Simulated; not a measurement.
# P8Ga4, PBE: a self-consistent calculation at fixed positions

Program: an electronic-structure code (development build), plane waves with its own PAW datasets. The cell is a known structure type with other elements put in, then strained and with its atoms displaced. It was generated, and needn't be a real material.

## Input

Lengths are in Å, energies in eV and positions fractional. Keys for the starting density, mixing and convergence are left out.

```yaml
crystal:
  lattice:
    - [5.723889, -0.197885, 0.195004]
    - [-0.197885, 5.595477, 0.03376]
    - [0.195004, 0.03376, 5.761649]
  atoms:
    - { symbol: P, position: [0.410225, 0.409947, 0.404238] }
    - { symbol: P, position: [0.136708, 0.627769, 0.90109] }
    - { symbol: P, position: [0.885373, 0.086339, 0.595838] }
    - { symbol: P, position: [0.617718, 0.948752, 0.099972] }
    - { symbol: P, position: [0.611974, 0.588745, 0.642494] }
    - { symbol: P, position: [0.87089, 0.408887, 0.086849] }
    - { symbol: P, position: [0.128396, 0.905901, 0.422553] }
    - { symbol: P, position: [0.411175, 0.14946, 0.881516] }
    - { symbol: Ga, position: [0.001247, 0.043572, 0.03638] }
    - { symbol: Ga, position: [0.471438, 0.960208, 0.4853] }
    - { symbol: Ga, position: [0.533117, 0.514502, 0.987416] }
    - { symbol: Ga, position: [0.988933, 0.496437, 0.498611] }
kpoints:
  mp_grid: { grid: [3, 3, 3], shift: [0.0, 0.5, 0.5] }
magnetization:
  spin_polarized: false
scf:
  occupations: { method: fermi_dirac }
  lower_state_search: "off"
hamiltonian:
  pseudopotentials: { kind: paw }
  xc: pbe
basis:
  ecutwfc: 420
```

## Result

- Free energy: -21172.9384 eV per cell, -1764.4115 eV per atom (its zero depends on the PAW datasets)
- Energy extrapolated to zero smearing: -21172.8547 eV per cell
- Valence electrons: 92
- k-points at the start of the run: 14
- Spin: not polarised

Electrons near each atom are the smooth valence density's integral over a sphere (radii in Å: P 1.39, Ga 1.40). The spheres may overlap, only waves up to 11 Å⁻¹ are summed, and the values aren't ionic charges.

| Atom | Electrons |
|---|---|
| P 1 | 4.74 |
| P 2 | 4.69 |
| P 3 | 4.86 |
| P 4 | 4.90 |
| P 5 | 5.18 |
| P 6 | 5.04 |
| P 7 | 5.24 |
| P 8 | 4.84 |
| Ga 9 | 12.46 |
| Ga 10 | 12.68 |
| Ga 11 | 13.02 |
| Ga 12 | 12.36 |

Long-wave Fourier components of the smooth valence density, as its integral over the cell times exp(-iG·r), in electrons:

| h k l | d, Å | Re | Im |
|---|---|---|---|
| 0 0 1 | 5.751 | -0.08 | -1.10 |
| 1 0 0 | 5.703 | -1.09 | 1.63 |
| 0 1 0 | 5.585 | -0.75 | -0.50 |
| 1 0 1 | 4.196 | -0.90 | 1.38 |
| 1 -1 0 | 4.139 | -0.60 | 0.36 |
| 0 1 1 | 4.038 | -1.93 | -9.13 |
| 0 1 -1 | 3.976 | -0.21 | -0.06 |
| 1 0 -1 | 3.918 | -0.43 | 6.58 |
| 1 1 0 | 3.857 | 2.15 | -9.15 |
| 1 -1 1 | 3.422 | 30.1 | 1.85 |
| 1 -1 -1 | 3.300 | 27.9 | 0.46 |
| 1 1 1 | 3.291 | 27.3 | 0.34 |
| 1 1 -1 | 3.122 | 28.7 | 0.50 |
| 0 0 2 | 2.876 | 38.0 | -0.81 |

This state isn't known to be the ground state.
